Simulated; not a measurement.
# PrBaRu2O5, PBE: a self-consistent calculation at fixed positions

Program: an electronic-structure code (development build), plane waves with its own PAW datasets. The cell is a known structure type with other elements put in, then strained and with its atoms displaced. It was generated, and needn't be a real material.

## Input

Lengths are in Å, energies in eV and positions fractional. Keys for the starting density, mixing and convergence are left out.

```yaml
crystal:
  lattice:
    - [3.98671, 0.100277, 0.001937]
    - [0.099771, 4.147777, -0.226606]
    - [0.003726, -0.43806, 7.9819]
  atoms:
    - { symbol: Pr, position: [0.956165, 0.048196, 0.518941] }
    - { symbol: Ba, position: [0.960777, 0.950875, 0.01644] }
    - { symbol: Ru, position: [0.55319, 0.494553, 0.278481] }
    - { symbol: Ru, position: [0.486125, 0.473977, 0.734147] }
    - { symbol: O, position: [0.505972, 0.506162, 0.990741] }
    - { symbol: O, position: [0.507242, 0.019471, 0.314656] }
    - { symbol: O, position: [0.539107, 0.991924, 0.680651] }
    - { symbol: O, position: [0.052671, 0.52557, 0.324591] }
    - { symbol: O, position: [0.899116, 0.546681, 0.673687] }
kpoints:
  mp_grid: { grid: [5, 4, 3], shift: [0.0, 0.0, 0.0] }
magnetization:
  spin_polarized: false
scf:
  occupations: { method: fermi_dirac }
  lower_state_search: "off"
hamiltonian:
  pseudopotentials: { kind: paw }
  xc: pbe
basis:
  ecutwfc: 420
```

## Result

- Free energy: -27480.0392 eV per cell, -3053.3377 eV per atom (its zero depends on the PAW datasets)
- Energy extrapolated to zero smearing: -27479.8246 eV per cell
- Valence electrons: 85
- k-points at the start of the run: 31
- Spin: not polarised

Electrons near each atom are the smooth valence density's integral over a sphere (radii in Å: Pr 1.40, Ba 1.40, Ru 1.40, O 0.95). The spheres may overlap, only waves up to 11 Å⁻¹ are summed, and the values aren't ionic charges.

| Atom | Electrons |
|---|---|
| Pr 1 | 10.56 |
| Ba 2 | 7.37 |
| Ru 3 | 15.21 |
| Ru 4 | 15.69 |
| O 5 | 5.59 |
| O 6 | 5.63 |
| O 7 | 5.70 |
| O 8 | 5.65 |
| O 9 | 5.79 |

Long-wave Fourier components of the smooth valence density, as its integral over the cell times exp(-iG·r), in electrons:

| h k l | d, Å | Re | Im |
|---|---|---|---|
| 0 0 1 | 7.946 | -11.2 | 0.82 |
| 0 1 0 | 4.125 | -16.0 | -0.97 |
| 1 0 0 | 3.983 | -16.7 | 9.30 |
| 0 0 2 | 3.973 | -17.4 | -0.83 |
| 0 1 -1 | 3.837 | -4.43 | 3.08 |
| 1 0 1 | 3.568 | -4.72 | -3.40 |
| 1 0 -1 | 3.554 | -3.75 | -1.24 |
| 0 1 1 | 3.508 | -3.39 | 3.17 |
| 0 1 -2 | 3.032 | 21.0 | 4.71 |
| 1 1 0 | 2.939 | 14.1 | 3.07 |
| 1 1 -1 | 2.825 | 8.18 | 0.06 |
| 1 0 2 | 2.820 | 24.5 | -4.21 |
| 1 0 -2 | 2.806 | 18.2 | 1.73 |
| 1 -1 0 | 2.797 | 13.7 | -3.16 |

This state isn't known to be the ground state.
